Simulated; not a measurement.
# O6Ti2Hg2, a composed functional: a self-consistent calculation at fixed positions

Program: an electronic-structure code (development build), plane waves with its own PAW datasets. The cell is disordered. It was generated, and needn't be a real material.

## Input

Lengths are in Å, energies in eV and positions fractional. Keys for the starting density, mixing and convergence are left out.

```yaml
crystal:
  lattice:
    - [4.730709, 0.15887, 0.434069]
    - [0.049578, 5.150353, -0.049256]
    - [-0.3024, -0.065292, 4.748879]
  atoms:
    - { symbol: O, position: [0.585654, 0.517024, 0.035328] }
    - { symbol: O, position: [0.348345, 0.529623, 0.558825] }
    - { symbol: O, position: [0.976817, 0.024997, 0.18586] }
    - { symbol: O, position: [0.748376, 0.268943, 0.473801] }
    - { symbol: O, position: [0.21688, 0.840515, 0.919068] }
    - { symbol: O, position: [0.971385, 0.222002, 0.756886] }
    - { symbol: Ti, position: [0.509349, 0.90958, 0.295307] }
    - { symbol: Ti, position: [0.062892, 0.474579, 0.165263] }
    - { symbol: Hg, position: [0.43715, 0.185843, 0.80332] }
    - { symbol: Hg, position: [0.800056, 0.789752, 0.772065] }
kpoints:
  mp_grid: { grid: [4, 4, 4], shift: [0.0, 0.0, 0.5] }
magnetization:
  spin_polarized: false
scf:
  occupations: { method: fermi_dirac }
  lower_state_search: "off"
hamiltonian:
  pseudopotentials: { kind: paw }
  xc: { exchange: { b88: 0.85, rpw86: 0.15 }, correlation: vwn5 }
basis:
  ecutwfc: 420
```

## Result

- Free energy: -36422.6125 eV per cell, -3642.2612 eV per atom (its zero depends on the PAW datasets)
- Energy extrapolated to zero smearing: -36422.4849 eV per cell
- Valence electrons: 100
- k-points at the start of the run: 32
- Spin: not polarised

Electrons near each atom are the smooth valence density's integral over a sphere (radii in Å: O 0.95, Ti 1.40, Hg 1.40). The spheres may overlap, only waves up to 11 Å⁻¹ are summed, and the values aren't ionic charges.

| Atom | Electrons |
|---|---|
| O 1 | 5.62 |
| O 2 | 5.52 |
| O 3 | 5.48 |
| O 4 | 5.49 |
| O 5 | 5.59 |
| O 6 | 5.53 |
| Ti 7 | 10.65 |
| Ti 8 | 10.54 |
| Hg 9 | 18.98 |
| Hg 10 | 18.84 |

Long-wave Fourier components of the smooth valence density, as its integral over the cell times exp(-iG·r), in electrons:

| h k l | d, Å | Re | Im |
|---|---|---|---|
| 0 1 0 | 5.145 | 7.03 | -0.83 |
| 0 0 1 | 4.756 | 11.6 | 17.3 |
| 1 0 0 | 4.747 | -6.93 | 6.40 |
| 1 1 0 | 3.566 | -13.8 | 8.90 |
| 0 1 -1 | 3.537 | -1.93 | -3.18 |
| 0 1 1 | 3.449 | 3.60 | 9.11 |
| 1 -1 0 | 3.417 | 3.31 | -1.04 |
| 1 0 1 | 3.409 | -1.47 | -9.63 |
| 1 0 -1 | 3.313 | 8.93 | 1.70 |
| 1 1 1 | 2.858 | -17.5 | -8.50 |
| 1 1 -1 | 2.847 | 8.71 | 6.34 |
| 1 -1 1 | 2.825 | 20.6 | 7.17 |
| 1 -1 -1 | 2.727 | -9.87 | -26.5 |
| 0 2 0 | 2.572 | -5.91 | 4.78 |

This state isn't known to be the ground state.
